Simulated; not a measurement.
# O8Lu2V2, PBE with spin-orbit coupling: a self-consistent calculation at fixed positions

Program: an electronic-structure code (development build), plane waves with its own PAW datasets. The cell matches entry 1527817 of the Crystallography Open Database, at 1.000 times its volume per atom.

## Input

Lengths are in Å, energies in eV and positions fractional. Keys for the starting density, mixing and convergence are left out.

```yaml
crystal:
  lattice:
    - [-3.505, 3.505, 3.095]
    - [3.505, -3.505, 3.095]
    - [3.505, 3.505, -3.095]
  atoms:
    - { symbol: O, position: [0.54, 0.35, 0.19] }
    - { symbol: O, position: [0.1, 0.41, 0.31] }
    - { symbol: O, position: [0.16, 0.35, 0.81] }
    - { symbol: O, position: [0.1, 0.79, 0.69] }
    - { symbol: O, position: [0.21, 0.9, 0.31] }
    - { symbol: O, position: [0.65, 0.46, 0.81] }
    - { symbol: O, position: [0.59, 0.9, 0.69] }
    - { symbol: O, position: [0.65, 0.84, 0.19] }
    - { symbol: Lu, position: [0.0, 0.0, 0.0] }
    - { symbol: Lu, position: [0.75, 0.25, 0.5] }
    - { symbol: V, position: [0.5, 0.5, 0.0] }
    - { symbol: V, position: [0.25, 0.75, 0.5] }
kpoints:
  mp_grid: { grid: [4, 4, 4], shift: [0.0, 0.0, 0.0] }
magnetization:
  noncollinear: true
  spin_orbit: true
scf:
  occupations: { method: fermi_dirac, width: 0.0131 }
hamiltonian:
  pseudopotentials: { kind: paw_fr }
  xc: pbe
basis:
  ecutwfc: 420
```

## Result

- Free energy: -39877.5907 eV per cell, -3323.1326 eV per atom (its zero depends on the PAW datasets)
- Energy extrapolated to zero smearing: -39877.5907 eV per cell
- Valence electrons: 124
- k-points at the start of the run: 13
- Spin: spinor wavefunctions, with every site's spin moment under 0.01 μB

Electrons near each atom are the smooth valence density's integral over a sphere (radii in Å: O 0.95, Lu 1.40, V 1.40). The spheres may overlap, only waves up to 11 Å⁻¹ are summed, and the values aren't ionic charges.

| Atom | Electrons |
|---|---|
| O 1 | 5.84 |
| O 2 | 5.84 |
| O 3 | 5.84 |
| O 4 | 5.84 |
| O 5 | 5.84 |
| O 6 | 5.84 |
| O 7 | 5.84 |
| O 8 | 5.84 |
| Lu 9 | 22.86 |
| Lu 10 | 22.86 |
| V 11 | 16.28 |
| V 12 | 16.28 |

Long-wave Fourier components of the smooth valence density, as its integral over the cell times exp(-iG·r), in electrons:

| h k l | d, Å | Re | Im |
|---|---|---|---|
| 0 1 0 | 4.640 | 7.18 | -7.18 |
| 0 1 -1 | 4.640 | 7.18 | 7.18 |
| 1 0 0 | 4.640 | 7.18 | 7.18 |
| 1 0 -1 | 4.640 | 7.18 | -7.18 |
| 1 -1 -1 | 3.505 | 60.4 | 0.00 |
| 1 -1 1 | 3.505 | 60.4 | 0.00 |
| 0 1 1 | 2.797 | 2.88 | 2.88 |
| 0 1 -2 | 2.797 | 2.88 | -2.88 |
| 1 0 1 | 2.797 | 2.88 | -2.88 |
| 1 0 -2 | 2.797 | 2.88 | 2.88 |
| 1 -2 0 | 2.797 | 2.88 | -2.88 |
| 1 -2 1 | 2.797 | 2.88 | 2.88 |
| 2 -1 0 | 2.797 | 2.88 | -2.88 |
| 2 -1 -1 | 2.797 | 2.88 | 2.88 |

This state isn't known to be the ground state.
